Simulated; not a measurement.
# Nb5Y, r2SCAN: a self-consistent calculation at fixed positions

Program: an electronic-structure code (development build), plane waves with its own PAW datasets. The cell is a known structure type with other elements put in, at an estimated volume. It was generated, and needn't be a real material.

## Input

Lengths are in Å, energies in eV and positions fractional. Keys for the starting density, mixing and convergence are left out.

```yaml
crystal:
  lattice:
    - [2.71178688, 4.69694881, 0.0]
    - [-2.71178688, 4.69694881, 0.0]
    - [0.0, 0.0, 4.4233252]
  atoms:
    - { symbol: Nb, position: [0.5, 0.5, 0.5] }
    - { symbol: Nb, position: [0.5, 0.0, 0.5] }
    - { symbol: Nb, position: [0.0, 0.5, 0.5] }
    - { symbol: Nb, position: [0.3333, 0.3334, 0.0] }
    - { symbol: Nb, position: [0.6666, 0.6667, 0.0] }
    - { symbol: "Y", position: [0.0, 0.0, 0.0] }
kpoints:
  mp_grid: { grid: [4, 4, 4], shift: [0.0, 0.0, 0.5] }
magnetization:
  spin_polarized: false
scf:
  occupations: { method: cold, width: 0.0728 }
  lower_state_search: "off"
hamiltonian:
  pseudopotentials: { kind: paw }
  xc: r2scan
basis:
  ecutwfc: 500
```

## Result

- Free energy: -26675.1460 eV per cell, -4445.8577 eV per atom (its zero depends on the PAW datasets)
- Energy extrapolated to zero smearing: -26675.1443 eV per cell
- Valence electrons: 76
- k-points at the start of the run: 14
- Spin: not polarised

Electrons near each atom are the smooth valence density's integral over a sphere (radii in Å: Nb 1.40, Y 1.40). The spheres may overlap, only waves up to 11 Å⁻¹ are summed, and the values aren't ionic charges.

| Atom | Electrons |
|---|---|
| Nb 1 | 11.81 |
| Nb 2 | 11.81 |
| Nb 3 | 11.81 |
| Nb 4 | 11.76 |
| Nb 5 | 11.76 |
| Y 6 | 8.92 |

Long-wave Fourier components of the smooth valence density, as its integral over the cell times exp(-iG·r), in electrons:

| h k l | d, Å | Re | Im |
|---|---|---|---|
| 1 0 0 | 4.697 | -11.8 | 0.00 |
| 0 1 0 | 4.697 | -11.8 | 0.00 |
| 1 1 0 | 4.697 | -11.8 | 0.00 |
| 0 0 1 | 4.423 | -1.91 | 0.00 |
| 1 0 1 | 3.220 | 5.67 | 0.00 |
| 1 0 -1 | 3.220 | 5.67 | 0.00 |
| 0 1 1 | 3.220 | 5.67 | 0.00 |
| 0 1 -1 | 3.220 | 5.67 | 0.00 |
| 1 1 1 | 3.220 | 5.67 | 0.00 |
| 1 1 -1 | 3.220 | 5.67 | 0.00 |
| 1 -1 0 | 2.712 | 10.7 | 0.01 |
| 2 1 0 | 2.712 | 10.7 | 0.00 |
| 1 2 0 | 2.712 | 10.7 | 0.00 |
| 2 0 0 | 2.349 | 13.6 | 0.00 |

This state isn't known to be the ground state.
